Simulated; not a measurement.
# P4Nb4Zr4, a composed functional: a self-consistent calculation at fixed positions

Program: an electronic-structure code (development build), plane waves with its own PAW datasets. The cell is strained, with displaced atoms. It was generated, and needn't be a real material.

## Input

Lengths are in Å, energies in eV and positions fractional. Keys for the starting density, mixing and convergence are left out.

```yaml
crystal:
  lattice:
    - [7.40475, 0.097213, 0.076721]
    - [0.050407, 3.582206, -0.0263]
    - [0.092886, -0.061409, 8.446637]
  atoms:
    - { symbol: P, position: [0.264447, 0.243616, 0.637206] }
    - { symbol: P, position: [0.270934, 0.753869, 0.134014] }
    - { symbol: P, position: [0.742655, 0.357632, 0.873175] }
    - { symbol: P, position: [0.708829, 0.700029, 0.381956] }
    - { symbol: Nb, position: [0.135328, 0.217819, 0.894919] }
    - { symbol: Nb, position: [0.378638, 0.698516, 0.458779] }
    - { symbol: Nb, position: [0.618104, 0.236763, 0.569828] }
    - { symbol: Nb, position: [0.865, 0.695128, 0.061356] }
    - { symbol: Zr, position: [0.032776, 0.272912, 0.310588] }
    - { symbol: Zr, position: [0.479447, 0.772443, 0.833707] }
    - { symbol: Zr, position: [0.536542, 0.283275, 0.186736] }
    - { symbol: Zr, position: [0.001419, 0.781155, 0.656828] }
kpoints:
  mp_grid: { grid: [3, 5, 2], shift: [0.5, 0.5, 0.5] }
magnetization:
  spin_polarized: false
scf:
  occupations: { method: fermi_dirac }
  lower_state_search: "off"
hamiltonian:
  pseudopotentials: { kind: paw }
  xc:
    exchange: { pbe: { weight: 1.0, kappa: 0.636, mu: 0.1799 } }
    correlation: pbesol
basis:
  ecutwfc: 420
```

## Result

- Free energy: -37788.3781 eV per cell, -3149.0315 eV per atom (its zero depends on the PAW datasets)
- Energy extrapolated to zero smearing: -37788.2742 eV per cell
- Valence electrons: 120
- k-points at the start of the run: 15
- Spin: not polarised

Electrons near each atom are the smooth valence density's integral over a sphere (radii in Å: P 1.39, Nb 1.40, Zr 1.40). The spheres may overlap, only waves up to 11 Å⁻¹ are summed, and the values aren't ionic charges.

| Atom | Electrons |
|---|---|
| P 1 | 5.17 |
| P 2 | 4.59 |
| P 3 | 4.97 |
| P 4 | 4.92 |
| Nb 5 | 11.46 |
| Nb 6 | 11.68 |
| Nb 7 | 11.63 |
| Nb 8 | 11.50 |
| Zr 9 | 9.93 |
| Zr 10 | 10.13 |
| Zr 11 | 10.10 |
| Zr 12 | 10.10 |

Long-wave Fourier components of the smooth valence density, as its integral over the cell times exp(-iG·r), in electrons:

| h k l | d, Å | Re | Im |
|---|---|---|---|
| 0 0 1 | 8.444 | -2.33 | 3.43 |
| 1 0 0 | 7.401 | -3.70 | -1.50 |
| 1 0 1 | 5.627 | 14.1 | 3.24 |
| 1 0 -1 | 5.507 | 5.75 | 1.97 |
| 0 0 2 | 4.222 | 3.36 | -0.63 |
| 1 0 2 | 3.702 | 7.13 | 2.84 |
| 2 0 0 | 3.701 | 16.9 | -4.87 |
| 1 0 -2 | 3.634 | -13.7 | 2.83 |
| 0 1 0 | 3.581 | -5.43 | -0.23 |
| 2 0 1 | 3.417 | 2.57 | 1.80 |
| 2 0 -1 | 3.363 | -8.92 | 2.61 |
| 0 1 -1 | 3.315 | 4.67 | -5.97 |
| 0 1 1 | 3.279 | -5.32 | 6.69 |
| 1 1 0 | 3.259 | 1.50 | -3.85 |

This state isn't known to be the ground state.
